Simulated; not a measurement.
# KZn4As3, r2SCANh: a self-consistent calculation at fixed positions

Program: an electronic-structure code (development build), plane waves with its own PAW datasets. The cell is a known structure type with other elements put in, then strained and with its atoms displaced. It was generated, and needn't be a real material.

## Input

Lengths are in Å, energies in eV and positions fractional. Keys for the starting density, mixing and convergence are left out.

```yaml
crystal:
  lattice:
    - [4.146754, 0.014261, 0.115119]
    - [0.014261, 4.111916, 0.12492]
    - [0.291206, 0.316, 10.51539]
  atoms:
    - { symbol: K, position: [0.005397, 0.979885, 0.495816] }
    - { symbol: Zn, position: [0.980329, 0.492949, 0.152849] }
    - { symbol: Zn, position: [0.49911, 0.020852, 0.150491] }
    - { symbol: Zn, position: [0.996976, 0.488037, 0.834877] }
    - { symbol: Zn, position: [0.503245, 0.992086, 0.837414] }
    - { symbol: As, position: [0.489015, 0.512591, 0.281412] }
    - { symbol: As, position: [0.518661, 0.499465, 0.710453] }
    - { symbol: As, position: [0.024193, 0.992097, 0.995728] }
kpoints:
  mp_grid: { grid: [3, 4, 1], shift: [0, 0, 0] }
magnetization:
  spin_polarized: false
scf:
  occupations: { method: fermi_dirac, width: 0.0284 }
hamiltonian:
  pseudopotentials: { kind: paw }
  xc: r2scanh
basis:
  ecutwfc: 500
```

## Result

The hybrid ran on the mesh above. Its free energy and density were then corrected to a 4×5×2 mesh, by adding the change that an r2SCAN run showed between the two meshes.

- Free energy: -29438.4176 eV per cell, -3679.8022 eV per atom (its zero depends on the PAW datasets)
- Valence electrons: 102
- k-points at the start of the run: 7
- Spin: not polarised

Electrons near each atom are the smooth valence density's integral over a sphere (radii in Å: K 1.40, Zn 1.40, As 1.40). The spheres may overlap, only waves up to 11 Å⁻¹ are summed, and the values aren't ionic charges.

| Atom | Electrons |
|---|---|
| K 1 | 7.80 |
| Zn 2 | 11.30 |
| Zn 3 | 11.29 |
| Zn 4 | 11.29 |
| Zn 5 | 11.32 |
| As 6 | 14.25 |
| As 7 | 14.28 |
| As 8 | 14.30 |

Long-wave Fourier components of the smooth valence density, as its integral over the cell times exp(-iG·r), in electrons:

| h k l | d, Å | Re | Im |
|---|---|---|---|
| 0 0 1 | 10.489 | 24.9 | 0.96 |
| 0 0 2 | 5.245 | -20.2 | -1.41 |
| 1 0 0 | 4.142 | -5.99 | 0.08 |
| 0 1 0 | 4.106 | -5.94 | 0.35 |
| 1 0 1 | 3.927 | 8.91 | -0.55 |
| 0 1 1 | 3.904 | 10.9 | -1.12 |
| 1 0 -1 | 3.782 | 11.7 | -1.30 |
| 0 1 -1 | 3.748 | 11.1 | -1.74 |
| 0 0 3 | 3.496 | -16.4 | -2.60 |
| 1 0 2 | 3.341 | 36.8 | -0.92 |
| 0 1 2 | 3.332 | 34.5 | 3.10 |
| 1 0 -2 | 3.167 | 32.2 | -4.48 |
| 0 1 -2 | 3.143 | 36.4 | -0.87 |
| 1 1 0 | 2.922 | 1.60 | -3.19 |

This state isn't known to be the ground state.
